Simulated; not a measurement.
# SrGaHB, a composed functional: a self-consistent calculation at fixed positions

Program: an electronic-structure code (development build), plane waves with its own PAW datasets. The cell is a known structure type with other elements put in, then strained and with its atoms displaced. It was generated, and needn't be a real material.

## Input

Lengths are in Å, energies in eV and positions fractional. Keys for the starting density, mixing and convergence are left out.

```yaml
crystal:
  lattice:
    - [2.002752, 3.416644, -0.046855]
    - [-2.23223, 3.549134, -0.007307]
    - [-0.047239, -0.037351, 4.582537]
  atoms:
    - { symbol: Sr, position: [0.004614, 0.008842, 0.984741] }
    - { symbol: Ga, position: [0.674074, 0.658237, 0.544517] }
    - { symbol: H, position: [0.668212, 0.679548, 0.895304] }
    - { symbol: B, position: [0.332946, 0.344833, 0.458873] }
kpoints:
  mp_grid: { grid: [3, 3, 3], shift: [0, 0, 0] }
magnetization:
  spin_polarized: false
scf:
  occupations: { method: fermi_dirac }
hamiltonian:
  pseudopotentials: { kind: paw }
  xc:
    exchange: pbe
    correlation: pbe
    exx: { coeff: 0.109, omega: 0.131 }
basis:
  ecutwfc: 420
```

## Result

The hybrid ran on the mesh above. Its free energy and density were then corrected to a 5×5×4 mesh, by adding the change that a PBE run showed between the two meshes.

- Free energy: -7499.7859 eV per cell, -1874.9465 eV per atom (its zero depends on the PAW datasets)
- Valence electrons: 27
- k-points at the start of the run: 14
- Spin: not polarised

Electrons near each atom are the smooth valence density's integral over a sphere (radii in Å: Sr 1.40, Ga 1.40, H 0.66, B 1.15). The spheres may overlap, only waves up to 11 Å⁻¹ are summed, and the values aren't ionic charges.

| Atom | Electrons |
|---|---|
| Sr 1 | 8.06 |
| Ga 2 | 12.21 |
| H 3 | 0.71 |
| B 4 | 2.35 |

Long-wave Fourier components of the smooth valence density, as its integral over the cell times exp(-iG·r), in electrons:

| h k l | d, Å | Re | Im |
|---|---|---|---|
| 0 0 1 | 4.581 | -5.16 | 3.61 |
| 0 1 0 | 3.720 | -1.12 | 7.32 |
| 1 0 0 | 3.514 | -0.28 | 7.75 |
| 1 1 0 | 3.477 | -0.65 | -8.06 |
| 0 1 1 | 2.901 | 6.80 | -6.86 |
| 0 1 -1 | 2.876 | 12.1 | -4.97 |
| 1 0 -1 | 2.823 | 11.2 | -5.39 |
| 1 1 -1 | 2.793 | 5.75 | 6.40 |
| 1 0 1 | 2.754 | 5.48 | -6.87 |
| 1 1 1 | 2.748 | 11.0 | 4.57 |
| 0 0 2 | 2.291 | 10.3 | -2.52 |
| 1 -1 0 | 2.114 | 10.8 | -0.56 |
| 1 2 0 | 2.090 | 10.6 | -0.10 |
| 2 1 0 | 1.980 | 9.82 | -0.60 |

This state isn't known to be the ground state.
